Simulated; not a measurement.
# AlLiSi, HSE06: a self-consistent calculation at fixed positions

Program: an electronic-structure code (development build), plane waves with its own PAW datasets. The cell matches entry 8103924 of the Crystallography Open Database, at 0.981 times its volume per atom.

## Input

Lengths are in Å, energies in eV and positions fractional. Keys for the starting density, mixing and convergence are left out.

```yaml
crystal:
  lattice:
    - [0.0, 2.946458, 2.946458]
    - [2.946458, 0.0, 2.946458]
    - [2.946458, 2.946458, 0.0]
  atoms:
    - { symbol: Al, position: [0.0, 0.0, 0.0] }
    - { symbol: Li, position: [0.5, 0.5, 0.5] }
    - { symbol: Si, position: [0.25, 0.25, 0.25] }
kpoints:
  mp_grid: { grid: [3, 3, 3], shift: [0, 0, 0] }
magnetization:
  spin_polarized: false
scf:
  occupations: { method: fermi_dirac, width: 0.0478 }
hamiltonian:
  pseudopotentials: { kind: paw }
  xc: hse06
basis:
  ecutwfc: 420
```

## Result

The hybrid ran on the mesh above. Its free energy and density were then corrected to a 5×5×5 mesh, by adding the change that a PBE run showed between the two meshes.

- Free energy: -1379.6102 eV per cell, -459.8701 eV per atom (its zero depends on the PAW datasets)
- Valence electrons: 10
- k-points at the start of the run: 4
- Spin: not polarised

Electrons near each atom are the smooth valence density's integral over a sphere (radii in Å: Al 1.40, Li 1.40, Si 1.40). The spheres may overlap, only waves up to 11 Å⁻¹ are summed, and the values aren't ionic charges.

| Atom | Electrons |
|---|---|
| Al 1 | 2.11 |
| Li 2 | 2.93 |
| Si 3 | 3.50 |

Long-wave Fourier components of the smooth valence density, as its integral over the cell times exp(-iG·r), in electrons:

| h k l | d, Å | Re | Im |
|---|---|---|---|
| 0 0 1 | 3.402 | -1.21 | -1.56 |
| 0 1 0 | 3.402 | -1.21 | -1.56 |
| 1 0 0 | 3.402 | -1.21 | -1.56 |
| 1 1 1 | 3.402 | -1.21 | 1.56 |
| 0 1 1 | 2.946 | 1.21 | 0.00 |
| 1 0 1 | 2.946 | 1.21 | 0.00 |
| 1 1 0 | 2.946 | 1.21 | 0.00 |
| 0 1 -1 | 2.083 | 1.46 | 0.00 |
| 1 0 -1 | 2.083 | 1.46 | 0.00 |
| 1 1 2 | 2.083 | 1.46 | 0.00 |
| 1 -1 0 | 2.083 | 1.46 | 0.00 |
| 1 2 1 | 2.083 | 1.46 | 0.00 |
| 2 1 1 | 2.083 | 1.46 | 0.00 |
| 0 1 2 | 1.777 | -1.59 | -0.22 |

This state isn't known to be the ground state.
